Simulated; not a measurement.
# Yb4Ni4Sn4, LDA: a self-consistent calculation at fixed positions

Program: an electronic-structure code (development build), plane waves with its own PAW datasets. The cell is disordered. It was generated, and needn't be a real material.

## Input

Lengths are in Å, energies in eV and positions fractional. Keys for the starting density, mixing and convergence are left out.

```yaml
crystal:
  lattice:
    - [7.137886, -0.374609, 0.657764]
    - [0.288247, 6.247682, -1.053155]
    - [0.16168, -0.822221, 5.9648]
  atoms:
    - { symbol: Yb, position: [0.510375, 0.489649, 0.716903] }
    - { symbol: Yb, position: [0.903268, 0.15797, 0.038738] }
    - { symbol: Yb, position: [0.176352, 0.241874, 0.440009] }
    - { symbol: Yb, position: [0.543411, 0.895602, 0.180229] }
    - { symbol: Ni, position: [0.220244, 0.568218, 0.155679] }
    - { symbol: Ni, position: [0.200307, 0.873643, 0.994837] }
    - { symbol: Ni, position: [0.800662, 0.154772, 0.600562] }
    - { symbol: Ni, position: [0.884438, 0.562328, 0.551404] }
    - { symbol: Sn, position: [0.917402, 0.802497, 0.276565] }
    - { symbol: Sn, position: [0.403309, 0.209471, 0.994789] }
    - { symbol: Sn, position: [0.194228, 0.834549, 0.566343] }
    - { symbol: Sn, position: [0.629133, 0.493743, 0.250351] }
kpoints:
  mp_grid: { grid: [3, 3, 3], shift: [0.5, 0.0, 0.5] }
magnetization:
  spin_polarized: false
scf:
  occupations: { method: fermi_dirac, width: 0.0114 }
  lower_state_search: "off"
hamiltonian:
  pseudopotentials: { kind: paw }
  xc: lda
basis:
  ecutwfc: 420
```

## Result

- Free energy: -100853.4000 eV per cell, -8404.4500 eV per atom (its zero depends on the PAW datasets)
- Energy extrapolated to zero smearing: -100853.3985 eV per cell
- Valence electrons: 224
- k-points at the start of the run: 14
- Spin: not polarised

Electrons near each atom are the smooth valence density's integral over a sphere (radii in Å: Yb 1.40, Ni 1.38, Sn 1.40). The spheres may overlap, only waves up to 11 Å⁻¹ are summed, and the values aren't ionic charges.

| Atom | Electrons |
|---|---|
| Yb 1 | 22.19 |
| Yb 2 | 22.15 |
| Yb 3 | 22.20 |
| Yb 4 | 22.26 |
| Ni 5 | 17.72 |
| Ni 6 | 17.79 |
| Ni 7 | 17.43 |
| Ni 8 | 17.49 |
| Sn 9 | 12.62 |
| Sn 10 | 12.60 |
| Sn 11 | 12.45 |
| Sn 12 | 12.60 |

Long-wave Fourier components of the smooth valence density, as its integral over the cell times exp(-iG·r), in electrons:

| h k l | d, Å | Re | Im |
|---|---|---|---|
| 1 0 0 | 7.121 | 7.48 | -8.84 |
| 0 1 0 | 6.054 | -0.12 | -6.65 |
| 0 0 1 | 5.706 | 1.24 | -27.7 |
| 0 1 -1 | 4.952 | 9.34 | 21.2 |
| 1 0 1 | 4.749 | -26.7 | -19.8 |
| 1 1 0 | 4.651 | 29.1 | -9.18 |
| 1 -1 0 | 4.575 | 4.38 | 4.62 |
| 1 -1 1 | 4.257 | 5.47 | 19.2 |
| 1 0 -1 | 4.206 | -10.6 | -8.95 |
| 1 1 -1 | 3.898 | 18.8 | -27.7 |
| 0 1 1 | 3.646 | 41.8 | -5.56 |
| 2 0 0 | 3.561 | -6.65 | 1.69 |
| 1 1 1 | 3.370 | 24.3 | 41.0 |
| 2 0 1 | 3.204 | -4.53 | 9.59 |

This state isn't known to be the ground state.
